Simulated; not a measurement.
# Y2O4Cu2, r2SCAN: a self-consistent calculation at fixed positions

Program: an electronic-structure code (development build), plane waves with its own PAW datasets. The cell matches entry 1531596 of the Crystallography Open Database, at 0.979 times its volume per atom.

## Input

Lengths are in Å, energies in eV and positions fractional. Keys for the starting density, mixing and convergence are left out.

```yaml
crystal:
  lattice:
    - [3.51355352, 0.0, 0.0]
    - [-1.75677676, 3.04282254, 0.0]
    - [0.0, 0.0, 11.32196873]
  atoms:
    - { symbol: "Y", position: [0.0, 0.0, 0.0] }
    - { symbol: "Y", position: [0.0, 0.0, 0.5] }
    - { symbol: O, position: [0.3333, 0.6667, 0.0905] }
    - { symbol: O, position: [0.6666, 0.3333, 0.5905] }
    - { symbol: O, position: [0.3333, 0.6667, 0.4095] }
    - { symbol: O, position: [0.6667, 0.3334, 0.9095] }
    - { symbol: Cu, position: [0.3333, 0.6667, 0.25] }
    - { symbol: Cu, position: [0.6666, 0.3333, 0.75] }
kpoints:
  mp_grid: { grid: [6, 6, 2], shift: [0.0, 0.0, 0.0] }
magnetization:
  spin_polarized: true
scf:
  occupations: { method: fermi_dirac }
hamiltonian:
  pseudopotentials: { kind: paw }
  xc: r2scan
basis:
  ecutwfc: 500
```

## Result

- Free energy: -23266.6325 eV per cell, -2908.3291 eV per atom (its zero depends on the PAW datasets)
- Energy extrapolated to zero smearing: -23266.6325 eV per cell
- Valence electrons: 84
- k-points at the start of the run: 40
- Spin: collinear, with every site's spin moment under 0.01 μB

Electrons near each atom are the smooth valence density's integral over a sphere (radii in Å: Y 1.40, O 0.95, Cu 1.40). The spheres may overlap, only waves up to 11 Å⁻¹ are summed, and the values aren't ionic charges.

| Atom | Electrons |
|---|---|
| Y 1 | 9.02 |
| Y 2 | 9.02 |
| O 3 | 5.80 |
| O 4 | 5.80 |
| O 5 | 5.80 |
| O 6 | 5.80 |
| Cu 7 | 19.14 |
| Cu 8 | 19.14 |

Long-wave Fourier components of the smooth valence density, as its integral over the cell times exp(-iG·r), in electrons:

| h k l | d, Å | Re | Im |
|---|---|---|---|
| 0 0 2 | 5.661 | -8.40 | 0.00 |
| 1 0 0 | 3.043 | -13.2 | -0.01 |
| 1 -1 0 | 3.043 | -13.2 | -0.01 |
| 0 1 0 | 3.043 | -13.2 | 0.00 |
| 1 0 1 | 2.939 | -33.3 | -0.01 |
| 1 0 -1 | 2.939 | 33.3 | 0.01 |
| 1 -1 1 | 2.939 | 33.3 | 0.01 |
| 1 -1 -1 | 2.939 | -33.3 | -0.01 |
| 0 1 1 | 2.938 | 33.3 | 0.00 |
| 0 1 -1 | 2.938 | -33.3 | 0.00 |
| 0 0 4 | 2.830 | 27.2 | 0.00 |
| 1 0 2 | 2.680 | 19.4 | 0.01 |
| 1 0 -2 | 2.680 | 19.4 | 0.00 |
| 1 -1 2 | 2.680 | 19.4 | 0.00 |

This state isn't known to be the ground state.
